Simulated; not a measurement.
# CeIn3V2Pt6, PBE: a self-consistent calculation at fixed positions

Program: an electronic-structure code (development build), plane waves with its own PAW datasets. The cell is a stack of two films. It was generated, and needn't be a real material.

## Input

Lengths are in Å, energies in eV and positions fractional. Keys for the starting density, mixing and convergence are left out.

```yaml
crystal:
  lattice:
    - [4.232843, -0.038558, -0.042512]
    - [-0.038558, 4.193836, 0.037662]
    - [-0.127335, 0.112808, 12.65629]
  atoms:
    - { symbol: Ce, position: [0.228606, 0.552198, 0.33868] }
    - { symbol: In, position: [0.226125, 0.021579, 0.098925] }
    - { symbol: In, position: [0.735017, 0.494046, 0.113595] }
    - { symbol: In, position: [0.731954, 0.032705, 0.317125] }
    - { symbol: V, position: [0.727932, 0.975357, 0.637437] }
    - { symbol: V, position: [0.716517, 0.94809, 0.900153] }
    - { symbol: Pt, position: [0.226971, 0.542655, 0.640848] }
    - { symbol: Pt, position: [0.178399, 0.488087, 0.904341] }
    - { symbol: Pt, position: [0.736258, 0.526801, 0.515986] }
    - { symbol: Pt, position: [0.732057, 0.446974, 0.770206] }
    - { symbol: Pt, position: [0.17642, 0.016728, 0.533695] }
    - { symbol: Pt, position: [0.189792, 0.057988, 0.766354] }
kpoints:
  mp_grid: { grid: [4, 4, 2], shift: [0.0, 0.0, 0.5] }
magnetization:
  spin_polarized: false
scf:
  occupations: { method: fermi_dirac }
  lower_state_search: "off"
hamiltonian:
  pseudopotentials: { kind: paw }
  xc: pbe
basis:
  ecutwfc: 420
```

## Result

- Free energy: -104332.3807 eV per cell, -8694.3651 eV per atom (its zero depends on the PAW datasets)
- Energy extrapolated to zero smearing: -104332.1067 eV per cell
- Valence electrons: 185
- k-points at the start of the run: 16
- Spin: not polarised

Electrons near each atom are the smooth valence density's integral over a sphere (radii in Å: Ce 1.40, In 1.40, V 1.40, Pt 1.40). The spheres may overlap, only waves up to 11 Å⁻¹ are summed, and the values aren't ionic charges.

| Atom | Electrons |
|---|---|
| Ce 1 | 9.44 |
| In 2 | 11.44 |
| In 3 | 11.45 |
| In 4 | 11.62 |
| V 5 | 12.62 |
| V 6 | 11.92 |
| Pt 7 | 17.45 |
| Pt 8 | 16.99 |
| Pt 9 | 17.11 |
| Pt 10 | 17.27 |
| Pt 11 | 17.29 |
| Pt 12 | 17.30 |

Long-wave Fourier components of the smooth valence density, as its integral over the cell times exp(-iG·r), in electrons:

| h k l | d, Å | Re | Im |
|---|---|---|---|
| 0 0 1 | 12.653 | -16.5 | 43.9 |
| 0 0 2 | 6.326 | -2.88 | -8.50 |
| 1 0 0 | 4.232 | 13.4 | -1.27 |
| 0 0 3 | 4.218 | -10.7 | 6.08 |
| 0 1 0 | 4.193 | -4.85 | -2.38 |
| 1 0 -1 | 4.037 | -8.99 | -9.12 |
| 0 1 1 | 4.001 | 1.35 | -10.6 |
| 1 0 1 | 3.989 | 6.71 | 5.01 |
| 0 1 -1 | 3.959 | -4.81 | 0.40 |
| 1 0 -2 | 3.550 | 7.43 | -4.38 |
| 0 1 2 | 3.524 | -0.60 | 6.70 |
| 1 0 2 | 3.486 | -2.10 | -2.74 |
| 0 1 -2 | 3.467 | -5.91 | 10.5 |
| 0 0 4 | 3.163 | -13.5 | -22.1 |

This state isn't known to be the ground state.
